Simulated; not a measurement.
# TiNi, PBE: a self-consistent calculation at fixed positions

Program: an electronic-structure code (development build), plane waves with its own PAW datasets. The cell is a known structure type with other elements put in, then strained and with its atoms displaced. It was generated, and needn't be a real material.

## Input

Lengths are in Å, energies in eV and positions fractional. Keys for the starting density, mixing and convergence are left out.

```yaml
crystal:
  lattice:
    - [2.945251, -0.008714, 0.04466]
    - [-0.008714, 2.819777, -0.024498]
    - [0.04466, -0.024498, 2.981419]
  atoms:
    - { symbol: Ti, position: [0.490607, 0.489774, 0.542023] }
    - { symbol: Ni, position: [0.022687, 0.999579, 0.931406] }
kpoints:
  mp_grid: { grid: [6, 6, 6], shift: [0.0, 0.0, 0.5] }
magnetization:
  spin_polarized: false
scf:
  occupations: { method: fermi_dirac }
  lower_state_search: "off"
hamiltonian:
  pseudopotentials: { kind: paw }
  xc: pbe
basis:
  ecutwfc: 420
```

## Result

- Free energy: -8339.6490 eV per cell, -4169.8245 eV per atom (its zero depends on the PAW datasets)
- Energy extrapolated to zero smearing: -8339.6039 eV per cell
- Valence electrons: 30
- k-points at the start of the run: 108
- Spin: not polarised

Electrons near each atom are the smooth valence density's integral over a sphere (radii in Å: Ti 1.40, Ni 1.38). The spheres may overlap, only waves up to 11 Å⁻¹ are summed, and the values aren't ionic charges.

| Atom | Electrons |
|---|---|
| Ti 1 | 11.40 |
| Ni 2 | 18.16 |

Long-wave Fourier components of the smooth valence density, as its integral over the cell times exp(-iG·r), in electrons:

| h k l | d, Å | Re | Im |
|---|---|---|---|
| 0 0 1 | 2.980 | 5.31 | 7.64 |
| 1 0 0 | 2.944 | 6.18 | -2.37 |
| 0 1 0 | 2.819 | 6.29 | -0.41 |
| 1 0 1 | 2.127 | 15.6 | 2.07 |
| 0 1 -1 | 2.065 | 14.4 | -2.85 |
| 1 0 -1 | 2.064 | 13.7 | -4.24 |
| 1 -1 0 | 2.042 | 15.4 | -1.57 |
| 0 1 1 | 2.031 | 14.4 | 3.48 |
| 1 1 0 | 2.031 | 15.3 | -0.88 |
| 1 -1 1 | 1.711 | 4.89 | 3.55 |
| 1 1 1 | 1.685 | 4.74 | 3.05 |
| 1 1 -1 | 1.671 | 3.92 | -6.12 |
| 1 -1 -1 | 1.659 | 3.73 | -5.66 |
| 0 0 2 | 1.490 | 7.55 | 4.37 |

This state isn't known to be the ground state.
